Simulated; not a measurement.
# Se8Mg2Ag6, r2SCAN: a self-consistent calculation at fixed positions

Program: an electronic-structure code (development build), plane waves with its own PAW datasets. The cell is a known structure type with other elements put in, at an estimated volume, with no exact symmetry. It was generated, and needn't be a real material.

## Input

Lengths are in Å, energies in eV and positions fractional. Keys for the starting density, mixing and convergence are left out.

```yaml
crystal:
  lattice:
    - [7.74448017, -0.02265466, 0.01331779]
    - [-0.01962324, 6.76119368, 0.00141778]
    - [0.01104894, 0.00135813, 6.38962183]
  atoms:
    - { symbol: Se, position: [0.47638, 0.332748, 0.110556] }
    - { symbol: Se, position: [0.98041, 0.636093, 0.675392] }
    - { symbol: Se, position: [0.23233, 0.130043, 0.639047] }
    - { symbol: Se, position: [0.266917, 0.855594, 0.124091] }
    - { symbol: Se, position: [0.757016, 0.120859, 0.66714] }
    - { symbol: Se, position: [0.779205, 0.880267, 0.125283] }
    - { symbol: Mg, position: [0.508206, 0.643312, 0.009797] }
    - { symbol: Mg, position: [0.02829, 0.328756, 0.513755] }
    - { symbol: Ag, position: [0.535086, 0.34344, 0.493761] }
    - { symbol: Ag, position: [0.998071, 0.636182, 0.989891] }
    - { symbol: Se, position: [0.477813, 0.662342, 0.660233] }
    - { symbol: Se, position: [0.968255, 0.325075, 0.181965] }
    - { symbol: Ag, position: [0.241625, 0.145921, 0.009087] }
    - { symbol: Ag, position: [0.244582, 0.818623, 0.471034] }
    - { symbol: Ag, position: [0.735129, 0.183627, 0.003005] }
    - { symbol: Ag, position: [0.749748, 0.857546, 0.498665] }
kpoints:
  mp_grid: { grid: [3, 3, 3], shift: [0.5, 0.5, 0.5] }
magnetization:
  spin_polarized: false
scf:
  occupations: { method: fermi_dirac }
  lower_state_search: "off"
hamiltonian:
  pseudopotentials: { kind: paw }
  xc: r2scan
basis:
  ecutwfc: 500
```

## Result

- Free energy: -93295.5364 eV per cell, -5830.9710 eV per atom (its zero depends on the PAW datasets)
- Energy extrapolated to zero smearing: -93295.3682 eV per cell
- Valence electrons: 262
- k-points at the start of the run: 14
- Spin: not polarised

Electrons near each atom are the smooth valence density's integral over a sphere (radii in Å: Se 1.40, Mg 1.40, Ag 1.40). The spheres may overlap, only waves up to 11 Å⁻¹ are summed, and the values aren't ionic charges.

| Atom | Electrons |
|---|---|
| Se 1 | 15.52 |
| Se 2 | 15.77 |
| Se 3 | 15.35 |
| Se 4 | 15.71 |
| Se 5 | 15.80 |
| Se 6 | 15.39 |
| Mg 7 | 9.51 |
| Mg 8 | 9.68 |
| Ag 9 | 18.15 |
| Ag 10 | 18.68 |
| Se 11 | 15.31 |
| Se 12 | 15.41 |
| Ag 13 | 18.67 |
| Ag 14 | 18.43 |
| Ag 15 | 18.77 |
| Ag 16 | 18.54 |

Long-wave Fourier components of the smooth valence density, as its integral over the cell times exp(-iG·r), in electrons:

| h k l | d, Å | Re | Im |
|---|---|---|---|
| 1 0 0 | 7.744 | 3.49 | 3.23 |
| 0 1 0 | 6.761 | 13.9 | -4.01 |
| 0 0 1 | 6.390 | 7.02 | 2.11 |
| 1 -1 0 | 5.108 | -6.35 | -9.98 |
| 1 1 0 | 5.079 | 7.95 | 10.1 |
| 1 0 1 | 4.937 | 6.31 | 0.61 |
| 1 0 -1 | 4.920 | 12.8 | -0.89 |
| 0 1 1 | 4.645 | -7.23 | -17.7 |
| 0 1 -1 | 4.643 | 5.10 | -10.6 |
| 1 -1 1 | 3.994 | -8.41 | -8.11 |
| 1 -1 -1 | 3.986 | -5.88 | -11.3 |
| 1 1 1 | 3.981 | -10.0 | -2.06 |
| 1 1 -1 | 3.971 | -3.52 | 8.22 |
| 2 0 0 | 3.872 | -15.7 | 5.82 |

This state isn't known to be the ground state.
